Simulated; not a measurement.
# Fe2LiO6Ag3, revPBE +U: a self-consistent calculation at fixed positions

Program: an electronic-structure code (development build), plane waves with its own PAW datasets. The cell is a known structure type with other elements put in, at an estimated volume. It was generated, and needn't be a real material.

## Input

Lengths are in Å, energies in eV and positions fractional. Keys for the starting density, mixing and convergence are left out.

```yaml
crystal:
  lattice:
    - [2.61839458, 4.52721336, 0.0]
    - [2.61839458, -4.52721336, 0.0]
    - [1.77156398, 0.0, -6.29580088]
  symmetry: { detect: false, time_reversal: true }
  atoms:
    - { symbol: Fe, position: [0.3337, 0.6663, 0.0], spin: 4.0 }
    - { symbol: Fe, position: [0.6663, 0.3337, 0.0], spin: 4.0 }
    - { symbol: Li, position: [0.0, 0.0, 0.0] }
    - { symbol: O, position: [0.39, 0.39, 0.848] }
    - { symbol: O, position: [0.61, 0.61, 0.152] }
    - { symbol: O, position: [0.7214, 0.0746, 0.836] }
    - { symbol: O, position: [0.9254, 0.2786, 0.164] }
    - { symbol: O, position: [0.2786, 0.9254, 0.164] }
    - { symbol: O, position: [0.0746, 0.7214, 0.836] }
    - { symbol: Ag, position: [0.8234, 0.1766, 0.5] }
    - { symbol: Ag, position: [0.1766, 0.8234, 0.5] }
    - { symbol: Ag, position: [0.5, 0.5, 0.5] }
kpoints:
  mp_grid: { grid: [4, 4, 3], shift: [0.0, 0.0, 0.0] }
magnetization:
  spin_polarized: true
scf:
  occupations: { method: fermi_dirac }
  lower_state_search: standard
hamiltonian:
  pseudopotentials: { kind: paw }
  xc: revpbe
  hubbard:
    projectors: all-electron-ortho-atomic
    sites: [{ species: Fe, l: d, u_eff: 2.91 }]
total_charge: -2
basis:
  ecutwfc: 420
```

## Result

- Free energy: -35345.7361 eV per cell, -2945.4780 eV per atom (its zero depends on the PAW datasets)
- Energy extrapolated to zero smearing: -35345.7308 eV per cell
- Valence electrons: 130
- k-points at the start of the run: 26
- Spin: collinear
- Total spin moment of the cell: about 0.0 μB

Electrons near each atom are the smooth valence density's integral over a sphere (radii in Å: Fe 1.40, Li 1.40, O 0.95, Ag 1.40). The spheres may overlap, only waves up to 11 Å⁻¹ are summed, and the values aren't ionic charges. The spin moments are the program's own, from other spheres that don't overlap.

| Atom | Electrons | Spin moment, μB |
|---|---|---|
| Fe 1 | 16.15 | 3.72 |
| Fe 2 | 16.15 | -3.72 |
| Li 3 | 3.72 | 0.00 |
| O 4 | 5.73 | 0.00 |
| O 5 | 5.73 | 0.00 |
| O 6 | 5.72 | -0.01 |
| O 7 | 5.72 | -0.01 |
| O 8 | 5.72 | 0.01 |
| O 9 | 5.72 | 0.01 |
| Ag 10 | 18.22 | 0.00 |
| Ag 11 | 18.22 | 0.00 |
| Ag 12 | 18.14 | 0.00 |

Long-wave Fourier components of the smooth valence density, as its integral over the cell times exp(-iG·r), in electrons:

| h k l | d, Å | Re | Im |
|---|---|---|---|
| 0 0 1 | 6.296 | -1.46 | 0.00 |
| 1 -1 0 | 4.527 | -16.3 | 0.00 |
| 0 1 0 | 4.404 | -13.2 | 0.00 |
| 1 0 0 | 4.404 | -13.2 | 0.00 |
| 0 1 1 | 4.092 | -9.14 | 0.00 |
| 1 0 1 | 4.092 | -9.14 | 0.00 |
| 1 -1 1 | 3.676 | -7.57 | 0.00 |
| 1 -1 -1 | 3.676 | -7.57 | 0.00 |
| 0 1 -1 | 3.264 | -9.63 | 0.00 |
| 1 0 -1 | 3.264 | -9.63 | 0.00 |
| 0 0 2 | 3.148 | 52.2 | 0.00 |
| 0 1 2 | 2.907 | -10.1 | 0.00 |
| 1 0 2 | 2.907 | -10.1 | 0.00 |
| 1 1 1 | 2.595 | -27.9 | 0.00 |

This state isn't known to be the ground state.
